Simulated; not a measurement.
# Be18O17, r2SCAN: a self-consistent calculation at fixed positions

Program: an electronic-structure code (development build), plane waves with its own PAW datasets. The cell is a crystal's, with a point defect. It was generated, and needn't be a real material.

## Input

Lengths are in Å, energies in eV and positions fractional. Keys for the starting density, mixing and convergence are left out.

```yaml
crystal:
  lattice:
    - [8.16472036, 0.0, 0.0]
    - [-4.08236018, 7.07085524, 0.0]
    - [0.0, 0.0, 4.39534112]
  atoms:
    - { symbol: Be, position: [0.111111111, 0.888888889, 0.0] }
    - { symbol: Be, position: [0.111111111, 0.222222222, 0.0] }
    - { symbol: Be, position: [0.126199754, 0.563099877, 0.008215766], spin: 0.25 }
    - { symbol: Be, position: [0.444444444, 0.888888889, 0.0] }
    - { symbol: Be, position: [0.444444444, 0.222222222, 0.0] }
    - { symbol: Be, position: [0.444444444, 0.555555556, 0.0] }
    - { symbol: Be, position: [0.777777778, 0.888888889, 0.0] }
    - { symbol: Be, position: [0.770233456, 0.207133579, 0.008215766], spin: 0.25 }
    - { symbol: Be, position: [0.770233456, 0.563099877, 0.008215766], spin: 0.25 }
    - { symbol: Be, position: [0.222222222, 0.777777778, 0.5] }
    - { symbol: Be, position: [0.222222222, 0.111111111, 0.5] }
    - { symbol: Be, position: [0.222222222, 0.444444444, 0.5] }
    - { symbol: Be, position: [0.555555556, 0.777777778, 0.5] }
    - { symbol: Be, position: [0.555555556, 0.111111111, 0.5] }
    - { symbol: Be, position: [0.555555556, 0.444444444, 0.5] }
    - { symbol: Be, position: [0.888888889, 0.777777778, 0.5] }
    - { symbol: Be, position: [0.888888889, 0.111111111, 0.5] }
    - { symbol: Be, position: [0.888888889, 0.444444444, 0.474373961], spin: 0.25 }
    - { symbol: O, position: [0.111111111, 0.888888889, 0.379] }
    - { symbol: O, position: [0.111111111, 0.222222222, 0.379] }
    - { symbol: O, position: [0.111111111, 0.555555556, 0.379] }
    - { symbol: O, position: [0.444444444, 0.888888889, 0.379] }
    - { symbol: O, position: [0.444444444, 0.222222222, 0.379] }
    - { symbol: O, position: [0.444444444, 0.555555556, 0.379] }
    - { symbol: O, position: [0.777777778, 0.888888889, 0.379] }
    - { symbol: O, position: [0.777777778, 0.222222222, 0.379] }
    - { symbol: O, position: [0.777777778, 0.555555556, 0.379] }
    - { symbol: O, position: [0.222222222, 0.777777778, 0.879] }
    - { symbol: O, position: [0.222222222, 0.111111111, 0.879] }
    - { symbol: O, position: [0.222222222, 0.444444444, 0.879] }
    - { symbol: O, position: [0.555555556, 0.777777778, 0.879] }
    - { symbol: O, position: [0.555555556, 0.111111111, 0.879] }
    - { symbol: O, position: [0.555555556, 0.444444444, 0.879] }
    - { symbol: O, position: [0.888888889, 0.777777778, 0.879] }
    - { symbol: O, position: [0.888888889, 0.111111111, 0.879] }
kpoints:
  mp_grid: { grid: [3, 3, 4], shift: [0.0, 0.0, 0.5] }
magnetization:
  spin_polarized: true
scf:
  occupations: { method: gaussian, width: 0.0561 }
hamiltonian:
  pseudopotentials: { kind: paw }
  xc: r2scan
basis:
  ecutwfc: 500
total_charge: 1
```

## Result

- Free energy: -11409.2537 eV per cell, -325.9787 eV per atom (its zero depends on the PAW datasets)
- Energy extrapolated to zero smearing: -11409.2537 eV per cell
- Valence electrons: 137
- k-points at the start of the run: 8
- Spin: collinear
- Total spin moment of the cell: about 1.0 μB

Electrons near each atom are the smooth valence density's integral over a sphere (radii in Å: Be 1.31, O 0.95). The spheres may overlap, only waves up to 11 Å⁻¹ are summed, and the values aren't ionic charges. The spin moments are the program's own, from other spheres that don't overlap.

| Atom | Electrons | Spin moment, μB |
|---|---|---|
| Be 1 | 4.22 | 0.00 |
| Be 2 | 4.22 | 0.00 |
| Be 3 | 3.80 | 0.02 |
| Be 4 | 4.23 | 0.00 |
| Be 5 | 4.22 | 0.00 |
| Be 6 | 4.23 | 0.00 |
| Be 7 | 4.23 | 0.00 |
| Be 8 | 3.80 | 0.02 |
| Be 9 | 3.80 | 0.02 |
| Be 10 | 4.23 | 0.00 |
| Be 11 | 4.22 | 0.00 |
| Be 12 | 4.23 | 0.00 |
| Be 13 | 4.24 | 0.00 |
| Be 14 | 4.23 | 0.00 |
| Be 15 | 4.23 | 0.00 |
| Be 16 | 4.23 | 0.00 |
| Be 17 | 4.23 | 0.00 |
| Be 18 | 3.79 | 0.02 |
| O 19 | 5.95 | 0.00 |
| O 20 | 5.95 | 0.00 |
| O 21 | 5.95 | 0.03 |
| O 22 | 5.95 | 0.00 |
| O 23 | 5.95 | 0.00 |
| O 24 | 5.95 | 0.00 |
| O 25 | 5.95 | 0.00 |
| O 26 | 5.95 | 0.03 |
| O 27 | 5.95 | 0.03 |
| O 28 | 5.95 | 0.01 |
| O 29 | 5.95 | 0.00 |
| O 30 | 5.95 | 0.01 |
| O 31 | 5.95 | 0.00 |
| O 32 | 5.95 | 0.01 |
| O 33 | 5.95 | 0.01 |
| O 34 | 5.95 | 0.01 |
| O 35 | 5.95 | 0.01 |

Long-wave Fourier components of the smooth valence density, as its integral over the cell times exp(-iG·r), in electrons:

| h k l | d, Å | Re | Im |
|---|---|---|---|
| 1 0 0 | 7.071 | -4.73 | -3.89 |
| 1 -1 0 | 7.071 | 5.73 | 2.15 |
| 0 1 0 | 7.071 | 5.73 | 2.15 |
| 0 0 1 | 4.395 | -3.92 | -4.05 |
| 1 1 0 | 4.082 | 2.72 | 4.71 |
| 1 -2 0 | 4.082 | -5.44 | 0.00 |
| 2 -1 0 | 4.082 | 2.72 | 4.71 |
| 0 1 1 | 3.733 | 2.27 | 4.80 |
| 0 1 -1 | 3.733 | 4.79 | -2.11 |
| 1 0 1 | 3.733 | -0.57 | -5.21 |
| 1 0 -1 | 3.733 | -5.29 | 0.43 |
| 1 -1 1 | 3.733 | 2.27 | 4.80 |
| 1 -1 -1 | 3.733 | 4.79 | -2.11 |
| 2 0 0 | 3.535 | -0.94 | -5.10 |

This state isn't known to be the ground state.
